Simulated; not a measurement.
# Ag6Se4Rb2S, r2SCAN: a self-consistent calculation at fixed positions

Program: an electronic-structure code (development build), plane waves with its own PAW datasets. The cell is a crystal's, with a point defect. It was generated, and needn't be a real material.

## Input

Lengths are in Å, energies in eV and positions fractional. Keys for the starting density, mixing and convergence are left out.

```yaml
crystal:
  lattice:
    - [0.072184, 4.422939, 0.026681]
    - [8.521947, -2.075078, -0.169754]
    - [3.841584, 0.0098, -8.216232]
  atoms:
    - { symbol: Ag, position: [0.081781, 0.127688, 0.601112] }
    - { symbol: Ag, position: [0.962011, 0.88879, 0.392131] }
    - { symbol: Se, position: [0.484265, 0.040785, 0.781204] }
    - { symbol: Se, position: [0.474858, 0.947462, 0.224478] }
    - { symbol: Ag, position: [0.609708, 0.213715, 0.338894] }
    - { symbol: Ag, position: [0.370324, 0.805805, 0.649144] }
    - { symbol: Ag, position: [0.675955, 0.329021, 0.584029] }
    - { symbol: Ag, position: [0.338126, 0.625276, 0.437132] }
    - { symbol: Se, position: [0.14647, 0.368386, 0.306954] }
    - { symbol: Se, position: [0.786947, 0.618361, 0.690523] }
    - { symbol: Rb, position: [0.110471, 0.272516, 0.935469] }
    - { symbol: Rb, position: [0.845011, 0.718117, 0.067014] }
    - { symbol: S, position: [0.5504, 0.0166, 0.005147] }
kpoints:
  mp_grid: { grid: [4, 3, 3], shift: [0.0, 0.5, 0.5] }
magnetization:
  spin_polarized: false
scf:
  occupations: { method: fermi_dirac, width: 0.0547 }
  lower_state_search: "off"
hamiltonian:
  pseudopotentials: { kind: paw }
  xc: r2scan
basis:
  ecutwfc: 500
```

## Result

- Free energy: -74996.4284 eV per cell, -5768.9560 eV per atom (its zero depends on the PAW datasets)
- Energy extrapolated to zero smearing: -74996.4199 eV per cell
- Valence electrons: 202
- k-points at the start of the run: 19
- Spin: not polarised

Electrons near each atom are the smooth valence density's integral over a sphere (radii in Å: Ag 1.40, Se 1.40, Rb 1.40, S 1.32). The spheres may overlap, only waves up to 11 Å⁻¹ are summed, and the values aren't ionic charges.

| Atom | Electrons |
|---|---|
| Ag 1 | 18.18 |
| Ag 2 | 18.11 |
| Se 3 | 15.69 |
| Se 4 | 15.85 |
| Ag 5 | 18.13 |
| Ag 6 | 18.04 |
| Ag 7 | 18.17 |
| Ag 8 | 17.98 |
| Se 9 | 15.15 |
| Se 10 | 15.01 |
| Rb 11 | 7.52 |
| Rb 12 | 7.48 |
| S 13 | 6.60 |

Long-wave Fourier components of the smooth valence density, as its integral over the cell times exp(-iG·r), in electrons:

| h k l | d, Å | Re | Im |
|---|---|---|---|
| 0 0 1 | 8.144 | -65.9 | 0.34 |
| 0 1 0 | 7.683 | 25.1 | -5.46 |
| 0 1 1 | 7.464 | 2.22 | 2.39 |
| 0 1 -1 | 4.658 | 13.0 | 1.50 |
| 0 1 2 | 4.512 | -4.39 | 1.02 |
| 1 0 0 | 4.288 | -20.0 | -3.29 |
| 0 2 1 | 4.275 | 46.9 | -0.91 |
| 1 -1 0 | 4.210 | -23.1 | -2.51 |
| 0 0 2 | 4.072 | -17.1 | -2.67 |
| 1 0 1 | 3.980 | -8.26 | 1.15 |
| 1 -1 -1 | 3.961 | -19.5 | 0.74 |
| 0 2 0 | 3.841 | -16.2 | 0.57 |
| 0 2 2 | 3.732 | -23.5 | -0.40 |
| 1 0 -1 | 3.633 | 5.02 | 9.12 |

This state isn't known to be the ground state.
